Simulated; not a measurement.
# ErGa2Au3, PBE: a self-consistent calculation at fixed positions

Program: an electronic-structure code (development build), plane waves with its own PAW datasets. The system is an isolated atom, molecule or cluster in a periodic box.

## Input

Lengths are in Å, energies in eV and positions fractional. Keys for the starting density, mixing and convergence are left out.

```yaml
crystal:
  lattice:
    - [14.15436, 0.0, 0.0]
    - [0.0, 16.741073, 0.0]
    - [0.0, 0.0, 15.755574]
  atoms:
    - { symbol: Er, position: [0.392557359, 0.536226209, 0.566520615], spin: 3 }
    - { symbol: Ga, position: [0.607442641, 0.507998608, 0.482086684] }
    - { symbol: Ga, position: [0.579550796, 0.413429969, 0.614438108] }
    - { symbol: Au, position: [0.425357249, 0.331902149, 0.647337622] }
    - { symbol: Au, position: [0.568061069, 0.668097851, 0.46642834] }
    - { symbol: Au, position: [0.480647137, 0.530450824, 0.352662378] }
kpoints:
  mp_grid: { grid: [1, 1, 1], shift: [0.0, 0.0, 0.0] }
magnetization:
  spin_polarized: true
scf:
  occupations: { method: fermi_dirac }
hamiltonian:
  pseudopotentials: { kind: paw }
  xc: pbe
total_charge: 1
basis:
  ecutwfc: 420
```

## Result

- Free energy: -59090.8042 eV per cell, -9848.4674 eV per atom (its zero depends on the PAW datasets)
- Energy extrapolated to zero smearing: -59090.6111 eV per cell
- Valence electrons: 104
- k-points at the start of the run: 1
- Spin: collinear
- Total spin moment of the cell: about 3.3 μB

Electrons near each atom are the smooth valence density's integral over a sphere (radii in Å: Er 1.40, Ga 1.40, Au 1.40). The spheres may overlap, only waves up to 11 Å⁻¹ are summed, and the values aren't ionic charges. The spin moments are the program's own, from other spheres that don't overlap.

| Atom | Electrons | Spin moment, μB |
|---|---|---|
| Er 1 | 19.74 | 2.35 |
| Ga 2 | 11.70 | 0.06 |
| Ga 3 | 11.66 | 0.08 |
| Au 4 | 17.66 | 0.04 |
| Au 5 | 17.61 | 0.05 |
| Au 6 | 17.61 | 0.05 |

Long-wave Fourier components of the smooth valence density, as its integral over the cell times exp(-iG·r), in electrons:

| h k l | d, Å | Re | Im |
|---|---|---|---|
| 0 1 0 | 16.741 | -80.7 | 2.33 |
| 0 0 1 | 15.756 | -81.9 | 11.4 |
| 1 0 0 | 14.154 | -89.1 | -2.01 |
| 0 1 1 | 11.473 | 85.2 | -12.8 |
| 0 1 -1 | 11.473 | 42.6 | -3.42 |
| 1 1 0 | 10.809 | 60.9 | -0.07 |
| 1 -1 0 | 10.809 | 76.6 | 4.31 |
| 1 0 1 | 10.529 | 77.9 | -9.22 |
| 1 0 -1 | 10.529 | 61.0 | 6.05 |
| 1 1 1 | 8.913 | -71.6 | 7.54 |
| 1 1 -1 | 8.913 | -24.0 | 6.77 |
| 1 -1 1 | 8.913 | -45.3 | -3.67 |
| 1 -1 -1 | 8.913 | -73.9 | -10.4 |
| 0 2 0 | 8.370 | 34.0 | -5.81 |

This state isn't known to be the ground state.
